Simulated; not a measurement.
# NiSb, r2SCAN: a self-consistent calculation at fixed positions

Program: an electronic-structure code (development build), plane waves with its own PAW datasets. The cell is a known structure type with other elements put in, at an estimated volume. It was generated, and needn't be a real material.

## Input

Lengths are in Å, energies in eV and positions fractional. Keys for the starting density, mixing and convergence are left out.

```yaml
crystal:
  lattice:
    - [0.0, 2.8163, 2.8163]
    - [2.8163, 0.0, 2.8163]
    - [2.8163, 2.8163, 0.0]
  atoms:
    - { symbol: Ni, position: [0.0, 0.0, 0.0] }
    - { symbol: Sb, position: [0.25, 0.25, 0.25] }
kpoints:
  mp_grid: { grid: [6, 6, 6], shift: [0.0, 0.0, 0.0] }
magnetization:
  spin_polarized: false
scf:
  occupations: { method: fermi_dirac }
  lower_state_search: "off"
hamiltonian:
  pseudopotentials: { kind: paw }
  xc: r2scan
basis:
  ecutwfc: 500
```

## Result

- Free energy: -12344.0166 eV per cell, -6172.0083 eV per atom (its zero depends on the PAW datasets)
- Energy extrapolated to zero smearing: -12343.9943 eV per cell
- Valence electrons: 33
- k-points at the start of the run: 16
- Spin: not polarised

Electrons near each atom are the smooth valence density's integral over a sphere (radii in Å: Ni 1.38, Sb 1.40). The spheres may overlap, only waves up to 11 Å⁻¹ are summed, and the values aren't ionic charges.

| Atom | Electrons |
|---|---|
| Ni 1 | 17.79 |
| Sb 2 | 13.26 |

Long-wave Fourier components of the smooth valence density, as its integral over the cell times exp(-iG·r), in electrons:

| h k l | d, Å | Re | Im |
|---|---|---|---|
| 0 0 1 | 3.252 | 14.1 | -9.40 |
| 0 1 0 | 3.252 | 14.1 | -9.40 |
| 1 0 0 | 3.252 | 14.1 | -9.40 |
| 1 1 1 | 3.252 | 14.1 | 9.40 |
| 0 1 1 | 2.816 | 4.80 | 0.00 |
| 1 0 1 | 2.816 | 4.80 | 0.00 |
| 1 1 0 | 2.816 | 4.80 | 0.00 |
| 0 1 -1 | 1.991 | 16.3 | 0.00 |
| 1 0 -1 | 1.991 | 16.3 | 0.00 |
| 1 1 2 | 1.991 | 16.3 | 0.00 |
| 1 2 1 | 1.991 | 16.3 | 0.00 |
| 1 -1 0 | 1.991 | 16.3 | 0.00 |
| 2 1 1 | 1.991 | 16.3 | 0.00 |
| 0 1 2 | 1.698 | 9.00 | 4.69 |

This state isn't known to be the ground state.
